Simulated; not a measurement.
# Pd7Ge4Sm3, PBE: a self-consistent calculation at fixed positions

Program: an electronic-structure code (development build), plane waves with its own PAW datasets. The cell is a slab in vacuum. It was generated, and needn't be a real material.

## Input

Lengths are in Å, energies in eV and positions fractional. Keys for the starting density, mixing and convergence are left out.

```yaml
crystal:
  lattice:
    - [9.893764, 0.0, 0.0]
    - [0.037094, 3.986169, 0.0]
    - [0.0, 0.0, 18.020133]
  atoms:
    - { symbol: Pd, position: [0.934051, 0.752353, 0.179587] }
    - { symbol: Pd, position: [0.558121, 0.734946, 0.158596] }
    - { symbol: Ge, position: [0.391689, 0.74879, 0.277958] }
    - { symbol: Ge, position: [0.094968, 0.771391, 0.054287] }
    - { symbol: Pd, position: [0.965691, 0.228123, 0.083691] }
    - { symbol: Pd, position: [0.516694, 0.260363, 0.247576] }
    - { symbol: Sm, position: [0.73731, 0.716475, 0.291733] }
    - { symbol: Sm, position: [0.769661, 0.728844, 0.05436] }
    - { symbol: Pd, position: [0.754739, 0.267492, 0.168549] }
    - { symbol: Sm, position: [0.243639, 0.251035, 0.163446] }
    - { symbol: Ge, position: [0.519364, 0.228582, 0.079877] }
    - { symbol: Ge, position: [0.969094, 0.239822, 0.263652] }
    - { symbol: Pd, position: [0.129279, 0.739749, 0.289381] }
    - { symbol: Pd, position: [0.339488, 0.732376, 0.048227] }
kpoints:
  mp_grid: { grid: [2, 5, 1], shift: [0.5, 0.0, 0.0] }
magnetization:
  spin_polarized: false
scf:
  occupations: { method: fermi_dirac }
  lower_state_search: "off"
hamiltonian:
  pseudopotentials: { kind: paw }
  xc: pbe
basis:
  ecutwfc: 420
```

## Result

- Free energy: -90714.8381 eV per cell, -6479.6313 eV per atom (its zero depends on the PAW datasets)
- Energy extrapolated to zero smearing: -90713.5761 eV per cell
- Valence electrons: 230
- k-points at the start of the run: 5
- Spin: not polarised

Electrons near each atom are the smooth valence density's integral over a sphere (radii in Å: Pd 1.40, Ge 1.40, Sm 1.40). The spheres may overlap, only waves up to 11 Å⁻¹ are summed, and the values aren't ionic charges.

| Atom | Electrons |
|---|---|
| Pd 1 | 17.65 |
| Pd 2 | 17.64 |
| Ge 3 | 13.03 |
| Ge 4 | 13.14 |
| Pd 5 | 17.64 |
| Pd 6 | 17.57 |
| Sm 7 | 13.78 |
| Sm 8 | 13.89 |
| Pd 9 | 17.57 |
| Sm 10 | 13.71 |
| Ge 11 | 13.01 |
| Ge 12 | 13.06 |
| Pd 13 | 17.26 |
| Pd 14 | 17.24 |

Long-wave Fourier components of the smooth valence density, as its integral over the cell times exp(-iG·r), in electrons:

| h k l | d, Å | Re | Im |
|---|---|---|---|
| 0 0 1 | 18.020 | 94.6 | -168 |
| 1 0 0 | 9.893 | 4.34 | 11.4 |
| 0 0 2 | 9.010 | -52.6 | -88.1 |
| 1 0 1 | 8.672 | 15.2 | 3.62 |
| 1 0 -1 | 8.672 | -9.83 | 6.37 |
| 1 0 2 | 6.662 | 18.3 | -11.2 |
| 1 0 -2 | 6.662 | -10.3 | -10.3 |
| 0 0 3 | 6.007 | -7.69 | -1.85 |
| 1 0 3 | 5.135 | 4.55 | -27.2 |
| 1 0 -3 | 5.135 | 5.69 | -15.8 |
| 2 0 0 | 4.947 | 21.2 | 6.02 |
| 2 0 1 | 4.770 | 8.73 | -9.64 |
| 2 0 -1 | 4.770 | 6.62 | 28.0 |
| 0 0 4 | 4.505 | 20.0 | -44.9 |

This state isn't known to be the ground state.
